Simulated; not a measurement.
# Ba2Cd2Sb2F2, PBE: a self-consistent calculation at fixed positions

Program: an electronic-structure code (development build), plane waves with its own PAW datasets. The cell is strained, with displaced atoms. It was generated, and needn't be a real material.

## Input

Lengths are in Å, energies in eV and positions fractional. Keys for the starting density, mixing and convergence are left out.

```yaml
crystal:
  lattice:
    - [4.598674, -0.032839, -0.020292]
    - [-0.032839, 4.624605, 0.047705]
    - [-0.04316, 0.101469, 9.521488]
  atoms:
    - { symbol: Ba, position: [0.187553, 0.226876, 0.396179] }
    - { symbol: Ba, position: [0.789091, 0.753518, 0.640261] }
    - { symbol: Cd, position: [0.244156, 0.788377, 0.009859] }
    - { symbol: Cd, position: [0.75797, 0.219477, 0.988022] }
    - { symbol: Sb, position: [0.206479, 0.308576, 0.819945] }
    - { symbol: Sb, position: [0.768852, 0.749881, 0.185839] }
    - { symbol: F, position: [0.212303, 0.766055, 0.491745] }
    - { symbol: F, position: [0.77609, 0.272305, 0.483236] }
kpoints:
  mp_grid: { grid: [4, 4, 2], shift: [0.0, 0.5, 0.0] }
magnetization:
  spin_polarized: false
scf:
  occupations: { method: fermi_dirac }
  lower_state_search: "off"
hamiltonian:
  pseudopotentials: { kind: paw }
  xc: pbe
basis:
  ecutwfc: 420
```

## Result

- Free energy: -43000.6890 eV per cell, -5375.0861 eV per atom (its zero depends on the PAW datasets)
- Energy extrapolated to zero smearing: -43000.6879 eV per cell
- Valence electrons: 104
- k-points at the start of the run: 16
- Spin: not polarised

Electrons near each atom are the smooth valence density's integral over a sphere (radii in Å: Ba 1.40, Cd 1.40, Sb 1.40, F 0.96). The spheres may overlap, only waves up to 11 Å⁻¹ are summed, and the values aren't ionic charges.

| Atom | Electrons |
|---|---|
| Ba 1 | 7.59 |
| Ba 2 | 7.39 |
| Cd 3 | 18.77 |
| Cd 4 | 18.80 |
| Sb 5 | 13.27 |
| Sb 6 | 13.19 |
| F 7 | 6.75 |
| F 8 | 6.78 |

Long-wave Fourier components of the smooth valence density, as its integral over the cell times exp(-iG·r), in electrons:

| h k l | d, Å | Re | Im |
|---|---|---|---|
| 0 0 1 | 9.520 | 23.5 | 0.36 |
| 0 0 2 | 4.760 | 30.4 | 2.97 |
| 0 1 0 | 4.623 | 3.64 | 0.63 |
| 1 0 0 | 4.598 | 12.3 | 0.62 |
| 0 1 1 | 4.194 | 18.8 | -3.40 |
| 1 0 -1 | 4.155 | -12.9 | -0.73 |
| 1 0 1 | 4.126 | 9.24 | 1.53 |
| 0 1 -1 | 4.125 | -9.43 | 4.59 |
| 0 1 2 | 3.352 | 34.8 | -5.04 |
| 1 0 -2 | 3.322 | -15.8 | -4.61 |
| 1 0 2 | 3.293 | 18.2 | -0.43 |
| 1 -1 0 | 3.284 | -13.7 | 2.44 |
| 0 1 -2 | 3.282 | -17.7 | -0.40 |
| 1 1 0 | 3.238 | 12.9 | -0.77 |

This state isn't known to be the ground state.
